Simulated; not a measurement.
# Be4, PBEsol: a self-consistent calculation at fixed positions

Program: an electronic-structure code (development build), plane waves with its own PAW datasets. The cell is a slab in vacuum. It was generated, and needn't be a real material.

## Input

Lengths are in Å, energies in eV and positions fractional. Keys for the starting density, mixing and convergence are left out.

```yaml
crystal:
  lattice:
    - [2.323163, 0.0, 0.0]
    - [1.154308, -2.019849, 0.0]
    - [0.0, 0.0, 22.61037209]
  atoms:
    - { symbol: Be, position: [0.405293, 0.257484, 0.45412523] }
    - { symbol: Be, position: [0.259811, 0.440399, 0.62406634] }
    - { symbol: Be, position: [0.638381, 0.731641, 0.37593366] }
    - { symbol: Be, position: [0.569764, 0.656789, 0.54929268] }
kpoints:
  mp_grid: { grid: [9, 9, 1], shift: [0.0, 0.5, 0.0] }
magnetization:
  spin_polarized: false
scf:
  occupations: { method: fermi_dirac, width: 0.0379 }
  lower_state_search: "off"
hamiltonian:
  pseudopotentials: { kind: paw }
  xc: pbesol
efield:
  axis: 3
  dipole_correction: true
  amplitude: -0.182
basis:
  ecutwfc: 420
```

## Result

- Free energy: -359.7468 eV per cell, -89.9367 eV per atom (its zero depends on the PAW datasets)
- Energy extrapolated to zero smearing: -359.7444 eV per cell
- Valence electrons: 8
- k-points at the start of the run: 41
- Spin: not polarised

Electrons near each atom are the smooth valence density's integral over a sphere (radii in Å: Be 1.31). The spheres may overlap, only waves up to 11 Å⁻¹ are summed, and the values aren't ionic charges.

| Atom | Electrons |
|---|---|
| Be 1 | 2.09 |
| Be 2 | 2.03 |
| Be 3 | 1.97 |
| Be 4 | 2.16 |

Long-wave Fourier components of the smooth valence density, as its integral over the cell times exp(-iG·r), in electrons:

| h k l | d, Å | Re | Im |
|---|---|---|---|
| 0 0 1 | 22.610 | -6.52 | 0.05 |
| 0 0 2 | 11.305 | 3.07 | -0.08 |
| 0 0 3 | 7.537 | 0.23 | 0.07 |
| 0 0 4 | 5.653 | -1.81 | -0.05 |
| 0 0 5 | 4.522 | 1.61 | 0.01 |
| 0 0 6 | 3.768 | -0.62 | 0.03 |
| 0 0 7 | 3.230 | -0.13 | -0.06 |
| 0 0 8 | 2.826 | 0.26 | 0.08 |
| 0 0 9 | 2.512 | -0.01 | -0.07 |
| 0 0 10 | 2.261 | -0.23 | 0.05 |
| 0 0 11 | 2.055 | 0.27 | -0.02 |
| 0 1 0 | 2.020 | -0.07 | 0.01 |
| 1 0 0 | 2.017 | -0.12 | -0.02 |
| 0 1 1 | 2.012 | 0.01 | -0.03 |

This state isn't known to be the ground state.
